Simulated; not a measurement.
# LuNaSe2, PBE: a self-consistent calculation at fixed positions

Program: an electronic-structure code (development build), plane waves with its own PAW datasets. The cell is a known structure type with other elements put in, then strained and with its atoms displaced. It was generated, and needn't be a real material.

## Input

Lengths are in Å, energies in eV and positions fractional. Keys for the starting density, mixing and convergence are left out.

```yaml
crystal:
  lattice:
    - [3.877823, 0.069141, -0.042812]
    - [-1.879033, 3.42192, -0.011295]
    - [-0.112722, -2.368536, 6.798472]
  atoms:
    - { symbol: Lu, position: [0.47872, 0.004705, 0.505786] }
    - { symbol: Na, position: [0.022938, 0.997143, 0.992417] }
    - { symbol: Se, position: [0.222551, 0.477139, 0.726487] }
    - { symbol: Se, position: [0.770754, 0.525669, 0.278021] }
kpoints:
  mp_grid: { grid: [5, 6, 3], shift: [0.0, 0.5, 0.5] }
magnetization:
  spin_polarized: false
scf:
  occupations: { method: gaussian, width: 0.014 }
  lower_state_search: "off"
hamiltonian:
  pseudopotentials: { kind: paw }
  xc: pbe
basis:
  ecutwfc: 420
```

## Result

- Free energy: -27163.3266 eV per cell, -6790.8316 eV per atom (its zero depends on the PAW datasets)
- Energy extrapolated to zero smearing: -27163.3266 eV per cell
- Valence electrons: 66
- k-points at the start of the run: 45
- Spin: not polarised

Electrons near each atom are the smooth valence density's integral over a sphere (radii in Å: Lu 1.40, Na 1.40, Se 1.40). The spheres may overlap, only waves up to 11 Å⁻¹ are summed, and the values aren't ionic charges.

| Atom | Electrons |
|---|---|
| Lu 1 | 22.98 |
| Na 2 | 8.29 |
| Se 3 | 15.26 |
| Se 4 | 15.22 |

Long-wave Fourier components of the smooth valence density, as its integral over the cell times exp(-iG·r), in electrons:

| h k l | d, Å | Re | Im |
|---|---|---|---|
| 0 0 1 | 6.775 | -19.2 | 1.27 |
| 0 1 -1 | 3.416 | -11.2 | -0.33 |
| 0 0 2 | 3.387 | 2.85 | -0.03 |
| 1 0 0 | 3.368 | -7.65 | -3.37 |
| 1 -1 0 | 3.292 | -11.0 | -4.05 |
| 1 0 -1 | 3.279 | 1.34 | 0.92 |
| 0 1 0 | 3.252 | 2.01 | -0.20 |
| 1 -1 1 | 3.156 | 1.94 | 1.12 |
| 0 1 -2 | 2.881 | 44.3 | 0.63 |
| 1 0 1 | 2.807 | 42.7 | 1.11 |
| 1 -1 -1 | 2.798 | 43.0 | 2.82 |
| 1 0 -2 | 2.659 | -6.00 | -4.61 |
| 0 1 1 | 2.609 | -3.29 | 1.30 |
| 1 -1 2 | 2.564 | -3.07 | -1.83 |

This state isn't known to be the ground state.
